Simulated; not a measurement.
# Au3Mo3Mg3, PBE0: a self-consistent calculation at fixed positions

Program: an electronic-structure code (development build), plane waves with its own PAW datasets. The cell is a known structure type with other elements put in, then strained and with its atoms displaced. It was generated, and needn't be a real material.

## Input

Lengths are in Å, energies in eV and positions fractional. Keys for the starting density, mixing and convergence are left out.

```yaml
crystal:
  lattice:
    - [7.143123, -0.011596, -0.100917]
    - [-3.581604, 5.975246, -0.042702]
    - [-0.046208, -0.049256, 3.298169]
  atoms:
    - { symbol: Au, position: [0.998204, 0.997933, 0.975289] }
    - { symbol: Au, position: [0.34994, 0.696393, 0.533377] }
    - { symbol: Au, position: [0.691294, 0.350685, 0.488762] }
    - { symbol: Mo, position: [0.268467, 0.002826, 0.480044] }
    - { symbol: Mo, position: [0.719482, 0.69498, 0.514404] }
    - { symbol: Mo, position: [0.015998, 0.297447, 0.550497] }
    - { symbol: Mg, position: [0.606503, 0.010072, 0.043021] }
    - { symbol: Mg, position: [0.410539, 0.386877, 0.052635] }
    - { symbol: Mg, position: [0.036127, 0.667125, 0.013574] }
kpoints:
  mp_grid: { grid: [2, 2, 4], shift: [0, 0, 0] }
magnetization:
  spin_polarized: false
scf:
  occupations: { method: fermi_dirac }
hamiltonian:
  pseudopotentials: { kind: paw }
  xc: pbe0
basis:
  ecutwfc: 420
```

## Result

The hybrid ran on the mesh above. Its free energy and density were then corrected to a 3×3×6 mesh, by adding the change that a PBE run showed between the two meshes.

- Free energy: -60085.6683 eV per cell, -6676.1854 eV per atom (its zero depends on the PAW datasets)
- Valence electrons: 129
- k-points at the start of the run: 12
- Spin: not polarised

Electrons near each atom are the smooth valence density's integral over a sphere (radii in Å: Au 1.40, Mo 1.40, Mg 1.40). The spheres may overlap, only waves up to 11 Å⁻¹ are summed, and the values aren't ionic charges.

| Atom | Electrons |
|---|---|
| Au 1 | 18.55 |
| Au 2 | 18.31 |
| Au 3 | 18.42 |
| Mo 4 | 12.93 |
| Mo 5 | 12.96 |
| Mo 6 | 12.72 |
| Mg 7 | 9.39 |
| Mg 8 | 9.44 |
| Mg 9 | 9.61 |

Long-wave Fourier components of the smooth valence density, as its integral over the cell times exp(-iG·r), in electrons:

| h k l | d, Å | Re | Im |
|---|---|---|---|
| 1 -1 0 | 6.138 | 1.87 | -5.23 |
| 1 0 0 | 6.117 | 3.18 | -0.36 |
| 0 1 0 | 5.967 | 3.38 | 3.50 |
| 2 -1 0 | 3.571 | 18.6 | 2.43 |
| 1 -2 0 | 3.481 | 12.3 | 0.23 |
| 1 1 0 | 3.470 | 20.6 | -8.73 |
| 0 0 1 | 3.296 | -15.6 | 0.94 |
| 2 -2 0 | 3.069 | 4.11 | -5.96 |
| 2 0 0 | 3.059 | 3.42 | -2.76 |
| 0 2 0 | 2.984 | -1.04 | 3.27 |
| 1 0 -1 | 2.951 | 12.0 | -7.44 |
| 0 1 -1 | 2.923 | 19.5 | 0.22 |
| 1 -1 -1 | 2.914 | 20.1 | -1.19 |
| 1 -1 1 | 2.894 | 9.21 | 0.52 |

This state isn't known to be the ground state.
